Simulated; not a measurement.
# I2O2Sc2Te, PBEsol: a self-consistent calculation at fixed positions

Program: an electronic-structure code (development build), plane waves with its own PAW datasets. The cell is a crystal's, with a point defect. It was generated, and needn't be a real material.

## Input

Lengths are in Å, energies in eV and positions fractional. Keys for the starting density, mixing and convergence are left out.

```yaml
crystal:
  lattice:
    - [4.122094, 0.107799, -0.01122]
    - [0.120059, 4.49269, 0.062688]
    - [-0.027493, 0.137921, 9.430314]
  atoms:
    - { symbol: I, position: [0.249881, 0.225121, 0.166408] }
    - { symbol: I, position: [0.723758, 0.745402, 0.844319] }
    - { symbol: O, position: [0.734477, 0.770529, 0.470281] }
    - { symbol: O, position: [0.277921, 0.268893, 0.529793] }
    - { symbol: Sc, position: [0.735804, 0.242572, 0.398761] }
    - { symbol: Sc, position: [0.286046, 0.723332, 0.590985] }
    - { symbol: Te, position: [0.257692, 0.791201, 0.004537] }
kpoints:
  mp_grid: { grid: [5, 4, 2], shift: [0.0, 0.0, 0.5] }
magnetization:
  spin_polarized: false
scf:
  occupations: { method: gaussian, width: 0.0985 }
  lower_state_search: "off"
hamiltonian:
  pseudopotentials: { kind: paw }
  xc: pbesol
basis:
  ecutwfc: 420
```

## Result

- Free energy: -27111.3623 eV per cell, -3873.0518 eV per atom (its zero depends on the PAW datasets)
- Energy extrapolated to zero smearing: -27111.3469 eV per cell
- Valence electrons: 84
- k-points at the start of the run: 20
- Spin: not polarised

Electrons near each atom are the smooth valence density's integral over a sphere (radii in Å: I 1.40, O 0.95, Sc 1.40, Te 1.40). The spheres may overlap, only waves up to 11 Å⁻¹ are summed, and the values aren't ionic charges.

| Atom | Electrons |
|---|---|
| I 1 | 15.26 |
| I 2 | 15.33 |
| O 3 | 5.56 |
| O 4 | 5.56 |
| Sc 5 | 9.37 |
| Sc 6 | 9.43 |
| Te 7 | 14.54 |

Long-wave Fourier components of the smooth valence density, as its integral over the cell times exp(-iG·r), in electrons:

| h k l | d, Å | Re | Im |
|---|---|---|---|
| 0 0 1 | 9.427 | 3.65 | -1.52 |
| 0 0 2 | 4.714 | 16.7 | 0.47 |
| 0 1 0 | 4.487 | 3.88 | 12.0 |
| 1 0 0 | 4.118 | -6.53 | -11.7 |
| 0 1 1 | 4.097 | -23.0 | 8.70 |
| 0 1 -1 | 4.007 | 31.6 | 14.9 |
| 1 0 -1 | 3.783 | 12.0 | -8.27 |
| 1 0 1 | 3.764 | -8.60 | -12.6 |
| 0 1 2 | 3.298 | -8.23 | 11.7 |
| 0 1 -2 | 3.204 | 11.1 | 11.6 |
| 0 0 3 | 3.142 | -15.9 | 1.54 |
| 1 1 0 | 3.117 | -7.60 | -4.62 |
| 1 0 -2 | 3.111 | 32.4 | -8.40 |
| 1 0 2 | 3.091 | -35.8 | -9.56 |

This state isn't known to be the ground state.
